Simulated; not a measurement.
# Y, PBE: a self-consistent calculation at fixed positions

Program: an electronic-structure code (development build), plane waves with its own PAW datasets. The cell is a known structure type with other elements put in, at an estimated volume. It was generated, and needn't be a real material.

## Input

Lengths are in Å, energies in eV and positions fractional. Keys for the starting density, mixing and convergence are left out.

```yaml
crystal:
  lattice:
    - [-2.314313, 2.314313, 2.314313]
    - [2.314313, -2.314313, 2.314313]
    - [2.314313, 2.314313, -2.314313]
  atoms:
    - { symbol: "Y", position: [0.0, 0.0, 0.0] }
kpoints:
  mp_grid: { grid: [6, 6, 6], shift: [0.5, 0.5, 0.5] }
magnetization:
  spin_polarized: false
scf:
  occupations: { method: fermi_dirac }
  lower_state_search: "off"
hamiltonian:
  pseudopotentials: { kind: paw }
  xc: pbe
basis:
  ecutwfc: 420
```

## Result

- Free energy: -3848.0350 eV per cell, -3848.0350 eV per atom (its zero depends on the PAW datasets)
- Energy extrapolated to zero smearing: -3847.9836 eV per cell
- Valence electrons: 11
- k-points at the start of the run: 14
- Spin: not polarised

Electrons near each atom are the smooth valence density's integral over a sphere (radii in Å: Y 1.40). The spheres may overlap, only waves up to 11 Å⁻¹ are summed, and the values aren't ionic charges.

| Atom | Electrons |
|---|---|
| Y 1 | 8.60 |

Long-wave Fourier components of the smooth valence density, as its integral over the cell times exp(-iG·r), in electrons:

| h k l | d, Å | Re | Im |
|---|---|---|---|
| 0 1 -1 | 3.273 | 5.59 | 0.00 |
| 1 0 0 | 3.273 | 5.59 | 0.00 |
| 0 0 1 | 3.273 | 5.59 | 0.00 |
| 0 1 0 | 3.273 | 5.59 | 0.00 |
| 1 0 -1 | 3.273 | 5.59 | 0.00 |
| 1 -1 0 | 3.273 | 5.59 | 0.00 |
| 1 1 -1 | 2.314 | 3.82 | 0.00 |
| 1 -1 1 | 2.314 | 3.82 | 0.00 |
| 1 -1 -1 | 2.314 | 3.82 | 0.00 |
| 1 0 1 | 1.890 | 2.57 | 0.00 |
| 1 1 0 | 1.890 | 2.57 | 0.00 |
| 1 1 -2 | 1.890 | 2.57 | 0.00 |
| 1 -2 1 | 1.890 | 2.57 | 0.00 |
| 0 1 1 | 1.890 | 2.57 | 0.00 |

This state isn't known to be the ground state.
